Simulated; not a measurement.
# Na6Cu2Sn7, r2SCAN: a self-consistent calculation at fixed positions

Program: an electronic-structure code (development build), plane waves with its own PAW datasets. The cell is a known structure type with other elements put in, at an estimated volume. It was generated, and needn't be a real material.

## Input

Lengths are in Å, energies in eV and positions fractional. Keys for the starting density, mixing and convergence are left out.

```yaml
crystal:
  lattice:
    - [0.0, 4.51837936, 0.0]
    - [7.05724491, -2.25918917, 0.0]
    - [0.85019556, 0.0, -12.22275899]
  atoms:
    - { symbol: Na, position: [0.63732, 0.27464, 0.99687] }
    - { symbol: Na, position: [0.36268, 0.72536, 0.00313] }
    - { symbol: Na, position: [0.46213, 0.92426, 0.70062] }
    - { symbol: Na, position: [0.53787, 0.07574, 0.29938] }
    - { symbol: Na, position: [0.19481, 0.38962, 0.70687] }
    - { symbol: Na, position: [0.80519, 0.61038, 0.29313] }
    - { symbol: Cu, position: [0.83052, 0.66104, 0.61118] }
    - { symbol: Cu, position: [0.16948, 0.33896, 0.38882] }
    - { symbol: Sn, position: [0.81799, 0.63598, 0.82444] }
    - { symbol: Sn, position: [0.18201, 0.36402, 0.17556] }
    - { symbol: Sn, position: [0.01039, 0.02078, 0.88194] }
    - { symbol: Sn, position: [0.98961, 0.97922, 0.11806] }
    - { symbol: Sn, position: [0.65953, 0.31906, 0.51844] }
    - { symbol: Sn, position: [0.34047, 0.68094, 0.48156] }
    - { symbol: Sn, position: [0.0, 0.0, 0.5] }
kpoints:
  mp_grid: { grid: [4, 3, 2], shift: [0.5, 0.5, 0.5] }
magnetization:
  spin_polarized: false
scf:
  occupations: { method: cold, width: 0.2101 }
  lower_state_search: "off"
hamiltonian:
  pseudopotentials: { kind: paw }
  xc: r2scan
basis:
  ecutwfc: 500
```

## Result

- Free energy: -64466.2353 eV per cell, -4297.7490 eV per atom (its zero depends on the PAW datasets)
- Energy extrapolated to zero smearing: -64466.2342 eV per cell
- Valence electrons: 190
- k-points at the start of the run: 12
- Spin: not polarised

Electrons near each atom are the smooth valence density's integral over a sphere (radii in Å: Na 1.40, Cu 1.40, Sn 1.40). The spheres may overlap, only waves up to 11 Å⁻¹ are summed, and the values aren't ionic charges.

| Atom | Electrons |
|---|---|
| Na 1 | 8.28 |
| Na 2 | 8.28 |
| Na 3 | 8.28 |
| Na 4 | 8.28 |
| Na 5 | 8.28 |
| Na 6 | 8.28 |
| Cu 7 | 18.53 |
| Cu 8 | 18.53 |
| Sn 9 | 12.26 |
| Sn 10 | 12.26 |
| Sn 11 | 12.26 |
| Sn 12 | 12.26 |
| Sn 13 | 12.21 |
| Sn 14 | 12.21 |
| Sn 15 | 12.22 |

Long-wave Fourier components of the smooth valence density, as its integral over the cell times exp(-iG·r), in electrons:

| h k l | d, Å | Re | Im |
|---|---|---|---|
| 0 0 1 | 12.223 | -29.2 | 0.00 |
| 0 1 0 | 7.040 | -9.34 | 0.00 |
| 0 1 1 | 6.292 | -8.38 | 0.00 |
| 0 0 2 | 6.111 | 18.3 | 0.00 |
| 0 1 -1 | 5.925 | 46.7 | 0.00 |
| 0 1 2 | 4.782 | 19.0 | 0.00 |
| 0 1 -2 | 4.464 | -7.25 | 0.00 |
| 1 0 0 | 4.302 | 25.5 | 0.00 |
| 1 -1 0 | 4.302 | 25.5 | 0.00 |
| 1 0 1 | 4.085 | -18.7 | 0.00 |
| 1 -1 -1 | 4.085 | -18.7 | 0.00 |
| 0 0 3 | 4.074 | -7.85 | 0.00 |
| 1 0 -1 | 4.032 | 20.1 | 0.00 |
| 1 -1 1 | 4.032 | 20.1 | 0.00 |

This state isn't known to be the ground state.
